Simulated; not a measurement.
# SrVO3, r2SCAN50: a self-consistent calculation at fixed positions

Program: an electronic-structure code (development build), plane waves with its own PAW datasets. The cell matches entry 1512117 of the Crystallography Open Database, at 1.024 times its volume per atom.

## Input

Lengths are in Å, energies in eV and positions fractional. Keys for the starting density, mixing and convergence are left out.

```yaml
crystal:
  lattice:
    - [3.871839, 0.0, 0.0]
    - [0.0, 3.871839, 0.0]
    - [0.0, 0.0, 3.871839]
  atoms:
    - { symbol: Sr, position: [0.5, 0.5, 0.5] }
    - { symbol: V, position: [0.0, 0.0, 0.0], spin: 2.0 }
    - { symbol: O, position: [0.5, 0.0, 0.0] }
    - { symbol: O, position: [0.0, 0.5, 0.0] }
    - { symbol: O, position: [0.0, 0.0, 0.5] }
kpoints:
  mp_grid: { grid: [3, 3, 3], shift: [0, 0, 0] }
magnetization:
  spin_polarized: true
scf:
  occupations: { method: gaussian, width: 0.0304 }
hamiltonian:
  pseudopotentials: { kind: paw }
  xc: r2scan50
basis:
  ecutwfc: 500
```

## Result

- Free energy: -8178.9372 eV per cell, -1635.7874 eV per atom (its zero depends on the PAW datasets)
- Energy extrapolated to zero smearing: -8178.9372 eV per cell
- Valence electrons: 41
- Spin: collinear
- Total spin moment of the cell: about 1.0 μB

Electrons near each atom are the smooth valence density's integral over a sphere (radii in Å: Sr 1.40, V 1.40, O 0.95). The spheres may overlap, only waves up to 11 Å⁻¹ are summed, and the values aren't ionic charges. The spin moments are the program's own, from other spheres that don't overlap.

| Atom | Electrons | Spin moment, μB |
|---|---|---|
| Sr 1 | 8.02 | 0.00 |
| V 2 | 13.12 | 0.83 |
| O 3 | 5.83 | 0.00 |
| O 4 | 5.83 | 0.00 |
| O 5 | 5.83 | 0.00 |

Long-wave Fourier components of the smooth valence density, as its integral over the cell times exp(-iG·r), in electrons:

| h k l | d, Å | Re | Im |
|---|---|---|---|
| 0 0 1 | 3.872 | 8.54 | 0.00 |
| 0 1 0 | 3.872 | 8.54 | 0.00 |
| 1 0 0 | 3.872 | 8.54 | 0.00 |
| 0 1 1 | 2.738 | 7.33 | 0.00 |
| 0 1 -1 | 2.738 | 7.22 | 0.00 |
| 1 0 1 | 2.738 | 7.22 | 0.00 |
| 1 0 -1 | 2.738 | 7.33 | 0.00 |
| 1 1 0 | 2.738 | 7.33 | 0.00 |
| 1 -1 0 | 2.738 | 7.22 | 0.00 |
| 1 1 1 | 2.235 | -7.29 | 0.00 |
| 1 1 -1 | 2.235 | -7.29 | 0.00 |
| 1 -1 1 | 2.235 | -7.41 | 0.00 |
| 1 -1 -1 | 2.235 | -7.29 | 0.00 |
| 0 0 2 | 1.936 | 16.2 | 0.00 |

This state isn't known to be the ground state. A hybrid can settle in a wrong state on a partly filled d or f shell, so these values are doubtful.
